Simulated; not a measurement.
# B10Ag5, RPBE: a self-consistent calculation at fixed positions

Program: an electronic-structure code (development build), plane waves with its own PAW datasets. The cell is a slab in vacuum. It was generated, and needn't be a real material.

## Input

Lengths are in Å, energies in eV and positions fractional. Keys for the starting density, mixing and convergence are left out.

```yaml
crystal:
  lattice:
    - [2.921412, 0.0, 0.0]
    - [-1.459182, 2.543329, 0.0]
    - [0.0, 0.0, 23.024755]
  atoms:
    - { symbol: B, position: [0.244775, 0.606902, 0.102954] }
    - { symbol: B, position: [0.238085, 0.707524, 0.246763] }
    - { symbol: B, position: [0.171974, 0.66574, 0.374285] }
    - { symbol: B, position: [0.090764, 0.494687, 0.5086] }
    - { symbol: B, position: [0.955516, 0.557613, 0.652023] }
    - { symbol: B, position: [0.604135, 0.305062, 0.103097] }
    - { symbol: B, position: [0.594853, 0.325375, 0.246063] }
    - { symbol: B, position: [0.510578, 0.286169, 0.38034] }
    - { symbol: B, position: [0.451813, 0.30992, 0.520979] }
    - { symbol: B, position: [0.406483, 0.313819, 0.658503] }
    - { symbol: Ag, position: [0.004847, 0.001484, 0.038312] }
    - { symbol: Ag, position: [0.92017, 0.006021, 0.168937] }
    - { symbol: Ag, position: [0.868094, 0.965304, 0.308701] }
    - { symbol: Ag, position: [0.807487, 0.989974, 0.445933] }
    - { symbol: Ag, position: [0.771865, 0.965965, 0.59317] }
kpoints:
  mp_grid: { grid: [7, 7, 1], shift: [0.5, 0.0, 0.0] }
magnetization:
  spin_polarized: false
scf:
  occupations: { method: fermi_dirac }
  lower_state_search: "off"
hamiltonian:
  pseudopotentials: { kind: paw }
  xc: rpbe
basis:
  ecutwfc: 420
```

## Result

- Free energy: -39541.1279 eV per cell, -2636.0752 eV per atom (its zero depends on the PAW datasets)
- Energy extrapolated to zero smearing: -39541.0588 eV per cell
- Valence electrons: 125
- k-points at the start of the run: 25
- Spin: not polarised

Electrons near each atom are the smooth valence density's integral over a sphere (radii in Å: B 1.15, Ag 1.40). The spheres may overlap, only waves up to 11 Å⁻¹ are summed, and the values aren't ionic charges.

| Atom | Electrons |
|---|---|
| B 1 | 3.83 |
| B 2 | 3.76 |
| B 3 | 3.74 |
| B 4 | 3.85 |
| B 5 | 3.75 |
| B 6 | 3.82 |
| B 7 | 3.74 |
| B 8 | 3.75 |
| B 9 | 3.64 |
| B 10 | 3.51 |
| Ag 11 | 18.52 |
| Ag 12 | 18.75 |
| Ag 13 | 19.09 |
| Ag 14 | 18.95 |
| Ag 15 | 18.90 |

Long-wave Fourier components of the smooth valence density, as its integral over the cell times exp(-iG·r), in electrons:

| h k l | d, Å | Re | Im |
|---|---|---|---|
| 0 0 1 | 23.025 | -21.4 | -42.5 |
| 0 0 2 | 11.512 | 14.0 | -23.6 |
| 0 0 3 | 7.675 | 6.81 | -1.77 |
| 0 0 4 | 5.756 | -7.69 | -11.3 |
| 0 0 5 | 4.605 | 11.4 | -13.1 |
| 0 0 6 | 3.837 | 4.53 | 12.0 |
| 0 0 7 | 3.289 | 19.8 | -44.2 |
| 0 0 8 | 2.878 | -26.0 | -8.21 |
| 0 0 9 | 2.558 | -9.09 | -6.91 |
| 0 1 0 | 2.543 | 48.5 | 2.74 |
| 1 0 0 | 2.534 | 31.2 | 31.3 |
| 1 -1 0 | 2.533 | 34.2 | 28.4 |
| 0 1 1 | 2.528 | -3.98 | -21.7 |
| 0 1 -1 | 2.528 | -6.40 | 16.7 |

This state isn't known to be the ground state.
